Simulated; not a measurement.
# Ni3Se4, PBE: a self-consistent calculation at fixed positions

Program: an electronic-structure code (development build), plane waves with its own PAW datasets. The cell is strained, with displaced atoms. It was generated, and needn't be a real material.

## Input

Lengths are in Å, energies in eV and positions fractional. Keys for the starting density, mixing and convergence are left out.

```yaml
crystal:
  lattice:
    - [-0.086233, 3.475108, -0.021463]
    - [6.307737, -0.146926, -0.071275]
    - [-3.132175, 1.841777, -5.084054]
  atoms:
    - { symbol: Ni, position: [0.998945, 0.93581, 0.966225] }
    - { symbol: Ni, position: [0.281594, 0.709388, 0.431909] }
    - { symbol: Ni, position: [0.758934, 0.195628, 0.530279] }
    - { symbol: Se, position: [0.14033, 0.206171, 0.737946] }
    - { symbol: Se, position: [0.840078, 0.793382, 0.273153] }
    - { symbol: Se, position: [0.686866, 0.705264, 0.760101] }
    - { symbol: Se, position: [0.355692, 0.286546, 0.229623] }
kpoints:
  mp_grid: { grid: [6, 4, 4], shift: [0.0, 0.5, 0.0] }
magnetization:
  spin_polarized: false
scf:
  occupations: { method: fermi_dirac }
  lower_state_search: "off"
hamiltonian:
  pseudopotentials: { kind: paw }
  xc: pbe
basis:
  ecutwfc: 420
```

## Result

- Free energy: -39394.6852 eV per cell, -5627.8122 eV per atom (its zero depends on the PAW datasets)
- Energy extrapolated to zero smearing: -39394.6048 eV per cell
- Valence electrons: 118
- k-points at the start of the run: 48
- Spin: not polarised

Electrons near each atom are the smooth valence density's integral over a sphere (radii in Å: Ni 1.38, Se 1.40). The spheres may overlap, only waves up to 11 Å⁻¹ are summed, and the values aren't ionic charges.

| Atom | Electrons |
|---|---|
| Ni 1 | 18.24 |
| Ni 2 | 18.22 |
| Ni 3 | 18.33 |
| Se 4 | 15.39 |
| Se 5 | 15.53 |
| Se 6 | 15.49 |
| Se 7 | 15.03 |

Long-wave Fourier components of the smooth valence density, as its integral over the cell times exp(-iG·r), in electrons:

| h k l | d, Å | Re | Im |
|---|---|---|---|
| 0 1 0 | 5.422 | 16.8 | 6.64 |
| 0 1 -1 | 5.305 | 3.62 | -0.10 |
| 0 0 1 | 5.108 | -15.2 | -0.05 |
| 1 0 1 | 3.300 | 3.38 | 5.75 |
| 1 0 0 | 3.274 | 14.0 | 2.73 |
| 0 2 -1 | 3.150 | 12.1 | 19.0 |
| 1 -1 1 | 3.105 | 25.1 | -10.3 |
| 0 1 1 | 3.027 | 16.4 | 8.92 |
| 1 1 0 | 2.981 | 10.4 | 10.9 |
| 0 1 -2 | 2.965 | 38.3 | 0.29 |
| 0 2 0 | 2.711 | -47.2 | -6.09 |
| 1 -1 0 | 2.654 | 26.2 | 3.72 |
| 1 -1 2 | 2.653 | -44.5 | 6.42 |
| 0 2 -2 | 2.652 | 27.7 | -0.87 |

This state isn't known to be the ground state.
